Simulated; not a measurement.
# K4Cd3F, PBE: a self-consistent calculation at fixed positions

Program: an electronic-structure code (development build), plane waves with its own PAW datasets. The cell is a known structure type with other elements put in, at an estimated volume. It was generated, and needn't be a real material.

## Input

Lengths are in Å, energies in eV and positions fractional. Keys for the starting density, mixing and convergence are left out.

```yaml
crystal:
  lattice:
    - [6.491531, 0.0, 0.0]
    - [0.0, 6.491531, 0.0]
    - [0.0, 0.0, 6.491531]
  atoms:
    - { symbol: K, position: [0.0, 0.0, 0.0] }
    - { symbol: K, position: [0.5, 0.5, 0.0] }
    - { symbol: K, position: [0.5, 0.0, 0.5] }
    - { symbol: K, position: [0.0, 0.5, 0.5] }
    - { symbol: Cd, position: [0.0, 0.5, 0.0] }
    - { symbol: Cd, position: [0.0, 0.0, 0.5] }
    - { symbol: Cd, position: [0.5, 0.0, 0.0] }
    - { symbol: F, position: [0.5, 0.5, 0.5] }
kpoints:
  mp_grid: { grid: [3, 3, 3], shift: [0.0, 0.0, 0.0] }
magnetization:
  spin_polarized: false
scf:
  occupations: { method: fermi_dirac }
  lower_state_search: "off"
hamiltonian:
  pseudopotentials: { kind: paw }
  xc: pbe
basis:
  ecutwfc: 420
```

## Result

- Free energy: -31722.5893 eV per cell, -3965.3237 eV per atom (its zero depends on the PAW datasets)
- Energy extrapolated to zero smearing: -31722.4797 eV per cell
- Valence electrons: 103
- k-points at the start of the run: 4
- Spin: not polarised

Electrons near each atom are the smooth valence density's integral over a sphere (radii in Å: K 1.40, Cd 1.40, F 0.96). The spheres may overlap, only waves up to 11 Å⁻¹ are summed, and the values aren't ionic charges.

| Atom | Electrons |
|---|---|
| K 1 | 7.91 |
| K 2 | 7.86 |
| K 3 | 7.86 |
| K 4 | 7.86 |
| Cd 5 | 18.71 |
| Cd 6 | 18.71 |
| Cd 7 | 18.71 |
| F 8 | 6.61 |

Long-wave Fourier components of the smooth valence density, as its integral over the cell times exp(-iG·r), in electrons:

| h k l | d, Å | Re | Im |
|---|---|---|---|
| 0 0 1 | 6.492 | 11.3 | 0.00 |
| 0 1 0 | 6.492 | 11.3 | 0.00 |
| 1 0 0 | 6.492 | 11.3 | 0.00 |
| 0 1 1 | 4.590 | -10.0 | 0.00 |
| 0 1 -1 | 4.590 | -10.0 | 0.00 |
| 1 0 1 | 4.590 | -10.0 | 0.00 |
| 1 0 -1 | 4.590 | -10.0 | 0.00 |
| 1 1 0 | 4.590 | -10.0 | 0.00 |
| 1 -1 0 | 4.590 | -10.0 | 0.00 |
| 1 1 1 | 3.748 | -28.3 | 0.00 |
| 1 1 -1 | 3.748 | -28.3 | 0.00 |
| 1 -1 1 | 3.748 | -28.3 | 0.00 |
| 1 -1 -1 | 3.748 | -28.3 | 0.00 |
| 0 0 2 | 3.246 | 69.8 | 0.00 |

This state isn't known to be the ground state.
